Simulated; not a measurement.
# Fe2LuF2, r2SCANh: a self-consistent calculation at fixed positions

Program: an electronic-structure code (development build), plane waves with its own PAW datasets. The cell is a known structure type with other elements put in, then strained and with its atoms displaced. It was generated, and needn't be a real material.

## Input

Lengths are in Å, energies in eV and positions fractional. Keys for the starting density, mixing and convergence are left out.

```yaml
crystal:
  lattice:
    - [-0.010004, 3.653894, 0.016966]
    - [3.569932, -0.010004, -0.019171]
    - [1.805409, 1.799428, -4.924334]
  atoms:
    - { symbol: Fe, position: [0.765488, 0.232996, 0.467663], spin: 4.0 }
    - { symbol: Fe, position: [0.232163, 0.764151, 0.472098], spin: 4.0 }
    - { symbol: Lu, position: [0.91663, 0.001553, 0.999001] }
    - { symbol: F, position: [0.398447, 0.387429, 0.227896] }
    - { symbol: F, position: [0.649207, 0.592469, 0.778273] }
kpoints:
  mp_grid: { grid: [3, 3, 2], shift: [0, 0, 0] }
magnetization:
  spin_polarized: true
scf:
  occupations: { method: fermi_dirac }
hamiltonian:
  pseudopotentials: { kind: paw }
  xc: r2scanh
basis:
  ecutwfc: 500
```

## Result

The hybrid ran on the mesh above. Its free energy and density were then corrected to a 5×5×4 mesh, by adding the change that an r2SCAN run showed between the two meshes.

- Free energy: -25329.0294 eV per cell, -5065.8059 eV per atom (its zero depends on the PAW datasets)
- Valence electrons: 71
- k-points at the start of the run: 10
- Spin: collinear
- Total spin moment of the cell: about 5.1 μB

Electrons near each atom are the smooth valence density's integral over a sphere (radii in Å: Fe 1.40, Lu 1.40, F 0.96). The spheres may overlap, only waves up to 11 Å⁻¹ are summed, and the values aren't ionic charges. The spin moments are the program's own, from other spheres that don't overlap.

| Atom | Electrons | Spin moment, μB |
|---|---|---|
| Fe 1 | 15.63 | 2.87 |
| Fe 2 | 15.66 | 2.85 |
| Lu 3 | 22.83 | -0.21 |
| F 4 | 6.80 | 0.01 |
| F 5 | 6.75 | 0.01 |

Long-wave Fourier components of the smooth valence density, as its integral over the cell times exp(-iG·r), in electrons:

| h k l | d, Å | Re | Im |
|---|---|---|---|
| 0 0 1 | 4.923 | -4.29 | -5.18 |
| 1 0 0 | 3.436 | 10.6 | 10.5 |
| 1 0 1 | 3.415 | 4.54 | 10.4 |
| 0 1 1 | 3.367 | 7.40 | -1.00 |
| 0 1 0 | 3.345 | 11.6 | -0.71 |
| 1 -1 0 | 2.560 | 2.81 | 5.87 |
| 1 1 1 | 2.546 | 3.20 | 2.46 |
| 0 0 2 | 2.461 | 24.5 | 7.96 |
| 1 0 -1 | 2.453 | 16.1 | 7.24 |
| 1 0 2 | 2.430 | 18.2 | 7.42 |
| 0 1 2 | 2.429 | 22.5 | 1.10 |
| 0 1 -1 | 2.404 | 17.3 | 0.45 |
| 1 -1 -1 | 2.285 | 30.7 | 3.56 |
| 1 1 2 | 2.263 | 31.1 | 14.2 |

This state isn't known to be the ground state. A hybrid can settle in a wrong state on a partly filled d or f shell, so these values are doubtful.
